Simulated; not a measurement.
# Cs2Cr2Cl6, a composed functional +U: a self-consistent calculation at fixed positions

Program: an electronic-structure code (development build), plane waves with its own PAW datasets. The cell is strained, with displaced atoms. It was generated, and needn't be a real material.

## Input

Lengths are in Å, energies in eV and positions fractional. Keys for the starting density, mixing and convergence are left out.

```yaml
crystal:
  lattice:
    - [3.748063, 6.458692, -0.054021]
    - [-3.670858, 6.414118, 0.019817]
    - [-0.063336, -0.016939, 6.361536]
  atoms:
    - { symbol: Cs, position: [0.338287, 0.320168, 0.749269] }
    - { symbol: Cs, position: [0.668237, 0.665316, 0.251213] }
    - { symbol: Cr, position: [0.989425, 0.013771, 0.978628] }
    - { symbol: Cr, position: [0.998839, 0.013605, 0.506933] }
    - { symbol: Cl, position: [0.161911, 0.674737, 0.266605] }
    - { symbol: Cl, position: [0.317384, 0.847341, 0.77724] }
    - { symbol: Cl, position: [0.174415, 0.15377, 0.263677] }
    - { symbol: Cl, position: [0.827597, 0.319867, 0.799601] }
    - { symbol: Cl, position: [0.695598, 0.14997, 0.28249] }
    - { symbol: Cl, position: [0.815702, 0.851778, 0.762376] }
kpoints:
  mp_grid: { grid: [3, 3, 3], shift: [0.0, 0.0, 0.5] }
magnetization:
  spin_polarized: false
scf:
  occupations: { method: methfessel_paxton, width: 0.2085 }
  lower_state_search: "off"
hamiltonian:
  pseudopotentials: { kind: paw }
  xc:
    exchange: { pbe: { weight: 1.0, kappa: 0.514, mu: 0.2173 } }
    correlation: pbe
  hubbard:
    projectors: all-electron-ortho-atomic
    sites: [{ species: Cr, l: d, u_eff: 2.91 }]
basis:
  ecutwfc: 420
```

## Result

- Free energy: -24520.8065 eV per cell, -2452.0807 eV per atom (its zero depends on the PAW datasets)
- Energy extrapolated to zero smearing: -24520.8065 eV per cell
- Valence electrons: 88
- k-points at the start of the run: 14
- Spin: not polarised

Electrons near each atom are the smooth valence density's integral over a sphere (radii in Å: Cs 1.40, Cr 1.40, Cl 1.28). The spheres may overlap, only waves up to 11 Å⁻¹ are summed, and the values aren't ionic charges.

| Atom | Electrons |
|---|---|
| Cs 1 | 6.66 |
| Cs 2 | 6.66 |
| Cr 3 | 12.95 |
| Cr 4 | 12.82 |
| Cl 5 | 6.16 |
| Cl 6 | 6.19 |
| Cl 7 | 6.17 |
| Cl 8 | 6.25 |
| Cl 9 | 6.20 |
| Cl 10 | 6.17 |

Eigenvalues of the Hubbard occupation matrices (for one spin):

- Cr 3 3d: 0.08 0.15 0.19 0.95 0.99
- Cr 4 3d: 0.09 0.13 0.16 0.99 0.99

Long-wave Fourier components of the smooth valence density, as its integral over the cell times exp(-iG·r), in electrons:

| h k l | d, Å | Re | Im |
|---|---|---|---|
| 1 0 0 | 6.460 | 24.8 | 1.55 |
| 1 1 0 | 6.436 | 25.3 | -1.29 |
| 0 1 0 | 6.394 | 27.4 | -2.53 |
| 0 0 1 | 6.361 | 0.77 | 1.93 |
| 1 0 -1 | 4.578 | -0.05 | 0.78 |
| 0 1 1 | 4.543 | 1.16 | 3.21 |
| 1 1 -1 | 4.536 | 1.54 | -3.68 |
| 1 1 1 | 4.512 | -0.56 | -0.30 |
| 1 0 1 | 4.488 | 0.60 | 2.23 |
| 0 1 -1 | 4.477 | -2.42 | -2.52 |
| 2 1 0 | 3.733 | 20.4 | 0.78 |
| 1 -1 0 | 3.709 | 20.2 | 2.75 |
| 1 2 0 | 3.695 | 20.1 | -3.03 |
| 2 1 -1 | 3.240 | -0.40 | -0.44 |

A later search on this cell and these settings reached a lower state, so the state above isn't the ground state.
